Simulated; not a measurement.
# Cu2Ge2Gd, PBE: a self-consistent calculation at fixed positions

Program: an electronic-structure code (development build), plane waves with its own PAW datasets. The cell is a known structure type with other elements put in, then strained and with its atoms displaced. It was generated, and needn't be a real material.

## Input

Lengths are in Å, energies in eV and positions fractional. Keys for the starting density, mixing and convergence are left out.

```yaml
crystal:
  lattice:
    - [-0.004109, 4.069842, -0.053882]
    - [4.073506, -0.004109, -0.001063]
    - [2.036054, 2.10151, -5.209503]
  atoms:
    - { symbol: Cu, position: [0.716964, 0.227424, 0.506923] }
    - { symbol: Cu, position: [0.286077, 0.782843, 0.515899] }
    - { symbol: Ge, position: [0.389096, 0.373017, 0.236897] }
    - { symbol: Ge, position: [0.616504, 0.628937, 0.753749] }
    - { symbol: Gd, position: [0.983407, 0.046003, 0.971956] }
kpoints:
  mp_grid: { grid: [5, 5, 4], shift: [0.5, 0.0, 0.0] }
magnetization:
  spin_polarized: false
scf:
  occupations: { method: fermi_dirac }
  lower_state_search: "off"
hamiltonian:
  pseudopotentials: { kind: paw }
  xc: pbe
basis:
  ecutwfc: 420
```

## Result

- Free energy: -31167.5906 eV per cell, -6233.5181 eV per atom (its zero depends on the PAW datasets)
- Energy extrapolated to zero smearing: -31167.1585 eV per cell
- Valence electrons: 84
- k-points at the start of the run: 51
- Spin: not polarised

Electrons near each atom are the smooth valence density's integral over a sphere (radii in Å: Cu 1.40, Ge 1.40, Gd 1.40). The spheres may overlap, only waves up to 11 Å⁻¹ are summed, and the values aren't ionic charges.

| Atom | Electrons |
|---|---|
| Cu 1 | 18.81 |
| Cu 2 | 18.85 |
| Ge 3 | 13.19 |
| Ge 4 | 13.35 |
| Gd 5 | 15.91 |

Long-wave Fourier components of the smooth valence density, as its integral over the cell times exp(-iG·r), in electrons:

| h k l | d, Å | Re | Im |
|---|---|---|---|
| 0 0 1 | 5.181 | -18.7 | 5.08 |
| 1 0 1 | 3.822 | 4.62 | 2.69 |
| 0 1 1 | 3.792 | -10.4 | -1.14 |
| 0 1 0 | 3.790 | 2.37 | -3.67 |
| 1 0 0 | 3.754 | -10.9 | 1.67 |
| 1 -1 0 | 2.882 | -0.42 | 3.02 |
| 1 1 1 | 2.876 | 3.06 | 2.98 |
| 1 0 2 | 2.668 | 13.4 | 5.84 |
| 0 1 2 | 2.635 | 26.4 | 0.07 |
| 0 1 -1 | 2.634 | 16.5 | -4.79 |
| 1 0 -1 | 2.599 | 25.1 | -0.84 |
| 0 0 2 | 2.590 | 17.6 | -1.73 |
| 1 -1 1 | 2.538 | 33.5 | 3.51 |
| 1 1 2 | 2.535 | 33.4 | -2.91 |

This state isn't known to be the ground state.
